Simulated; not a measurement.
# Lu2P2O8, r2SCAN: a self-consistent calculation at fixed positions

Program: an electronic-structure code (development build), plane waves with its own PAW datasets. The cell is a known structure type with other elements put in, then strained and with its atoms displaced. It was generated, and needn't be a real material.

## Input

Lengths are in Å, energies in eV and positions fractional. Keys for the starting density, mixing and convergence are left out.

```yaml
crystal:
  lattice:
    - [-3.44238, 3.434203, 3.026245]
    - [3.457392, -3.41347, 3.019702]
    - [3.416677, 3.387766, -3.002535]
  atoms:
    - { symbol: Lu, position: [0.861091, 0.117519, 0.749361] }
    - { symbol: Lu, position: [0.127936, 0.864771, 0.247602] }
    - { symbol: P, position: [0.611515, 0.358306, 0.248584] }
    - { symbol: P, position: [0.357956, 0.619511, 0.752166] }
    - { symbol: O, position: [0.307775, 0.231365, 0.080107] }
    - { symbol: O, position: [0.211951, 0.636226, 0.917804] }
    - { symbol: O, position: [0.630049, 0.224418, 0.436391] }
    - { symbol: O, position: [0.241, 0.322739, 0.581174] }
    - { symbol: O, position: [0.707539, 0.765547, 0.932512] }
    - { symbol: O, position: [0.788141, 0.688109, 0.409112] }
    - { symbol: O, position: [0.358727, 0.805772, 0.595992] }
    - { symbol: O, position: [0.786736, 0.345702, 0.080264] }
kpoints:
  mp_grid: { grid: [4, 4, 4], shift: [0.0, 0.0, 0.0] }
magnetization:
  spin_polarized: false
scf:
  occupations: { method: fermi_dirac, width: 0.024 }
  lower_state_search: "off"
hamiltonian:
  pseudopotentials: { kind: paw }
  xc: r2scan
total_charge: -1
basis:
  ecutwfc: 500
```

## Result

- Free energy: -35556.2165 eV per cell, -2963.0180 eV per atom (its zero depends on the PAW datasets)
- Energy extrapolated to zero smearing: -35556.2111 eV per cell
- Valence electrons: 109
- k-points at the start of the run: 36
- Spin: not polarised

Electrons near each atom are the smooth valence density's integral over a sphere (radii in Å: Lu 1.40, P 1.39, O 0.95). The spheres may overlap, only waves up to 11 Å⁻¹ are summed, and the values aren't ionic charges.

| Atom | Electrons |
|---|---|
| Lu 1 | 22.98 |
| Lu 2 | 23.01 |
| P 3 | 10.89 |
| P 4 | 10.70 |
| O 5 | 6.09 |
| O 6 | 6.10 |
| O 7 | 6.06 |
| O 8 | 6.10 |
| O 9 | 5.90 |
| O 10 | 6.02 |
| O 11 | 5.98 |
| O 12 | 5.96 |

Long-wave Fourier components of the smooth valence density, as its integral over the cell times exp(-iG·r), in electrons:

| h k l | d, Å | Re | Im |
|---|---|---|---|
| 1 -1 0 | 4.860 | -3.35 | -1.78 |
| 0 0 1 | 4.824 | 0.71 | 0.32 |
| 0 1 0 | 4.551 | 17.8 | 0.89 |
| 1 0 0 | 4.540 | 17.2 | 0.46 |
| 1 0 -1 | 4.528 | 20.8 | 1.57 |
| 0 1 -1 | 4.509 | -19.4 | -0.80 |
| 1 -1 -1 | 3.437 | 49.8 | 1.75 |
| 1 -1 1 | 3.411 | -48.2 | 0.61 |
| 1 1 -1 | 3.023 | 1.95 | -1.18 |
| 1 -2 0 | 2.745 | -16.4 | 1.27 |
| 2 -1 -1 | 2.742 | 8.49 | -0.23 |
| 0 1 1 | 2.739 | 12.0 | 2.02 |
| 2 -1 0 | 2.738 | -14.5 | 0.97 |
| 1 0 1 | 2.730 | -11.3 | -1.05 |

This state isn't known to be the ground state.
